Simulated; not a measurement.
# Rb2Na2S2, r2SCAN: a self-consistent calculation at fixed positions

Program: an electronic-structure code (development build), plane waves with its own PAW datasets. The cell matches entry 9007814 of the Crystallography Open Database, at 1.014 times its volume per atom.

## Input

Lengths are in Å, energies in eV and positions fractional. Keys for the starting density, mixing and convergence are left out.

```yaml
crystal:
  lattice:
    - [4.717556, 0.0, 0.0]
    - [0.0, 4.717556, 0.0]
    - [0.0, 0.0, 7.593699]
  atoms:
    - { symbol: Rb, position: [0.0, 0.5, 0.6493] }
    - { symbol: Rb, position: [0.5, 0.0, 0.3507] }
    - { symbol: Na, position: [0.0, 0.0, 0.0] }
    - { symbol: Na, position: [0.5, 0.5, 0.0] }
    - { symbol: S, position: [0.0, 0.5, 0.2056] }
    - { symbol: S, position: [0.5, 0.0, 0.7944] }
kpoints:
  mp_grid: { grid: [4, 4, 3], shift: [0.5, 0.5, 0.0] }
magnetization:
  spin_polarized: false
scf:
  occupations: { method: methfessel_paxton, width: 0.0617 }
  lower_state_search: "off"
hamiltonian:
  pseudopotentials: { kind: paw }
  xc: r2scan
basis:
  ecutwfc: 500
```

## Result

- Free energy: -11352.5307 eV per cell, -1892.0885 eV per atom (its zero depends on the PAW datasets)
- Energy extrapolated to zero smearing: -11352.5307 eV per cell
- Valence electrons: 48
- k-points at the start of the run: 6
- Spin: not polarised

Electrons near each atom are the smooth valence density's integral over a sphere (radii in Å: Rb 1.40, Na 1.40, S 1.32). The spheres may overlap, only waves up to 11 Å⁻¹ are summed, and the values aren't ionic charges.

| Atom | Electrons |
|---|---|
| Rb 1 | 7.47 |
| Rb 2 | 7.47 |
| Na 3 | 8.32 |
| Na 4 | 8.32 |
| S 5 | 5.29 |
| S 6 | 5.29 |

Long-wave Fourier components of the smooth valence density, as the integral over the cell of the density times exp(-iG·r), in electrons:

| h k l | d, Å | Re | Im |
|---|---|---|---|
| 0 0 1 | 7.594 | 10.8 | 0.00 |
| 0 1 1 | 4.007 | 0.00 | -1.20 |
| 0 1 -1 | 4.007 | 0.00 | 1.20 |
| 1 0 1 | 4.007 | 0.00 | 1.20 |
| 1 0 -1 | 4.007 | 0.00 | -1.20 |
| 0 0 2 | 3.797 | 4.70 | 0.00 |
| 1 1 0 | 3.336 | -2.02 | 0.00 |
| 1 -1 0 | 3.336 | -2.02 | 0.00 |
| 1 1 1 | 3.054 | 17.0 | 0.00 |
| 1 1 -1 | 3.054 | 17.0 | 0.00 |
| 1 -1 1 | 3.054 | 17.0 | 0.00 |
| 1 -1 -1 | 3.054 | 17.0 | 0.00 |
| 0 1 2 | 2.958 | 0.00 | 10.6 |
| 0 1 -2 | 2.958 | 0.00 | -10.6 |

This state isn't known to be the ground state.
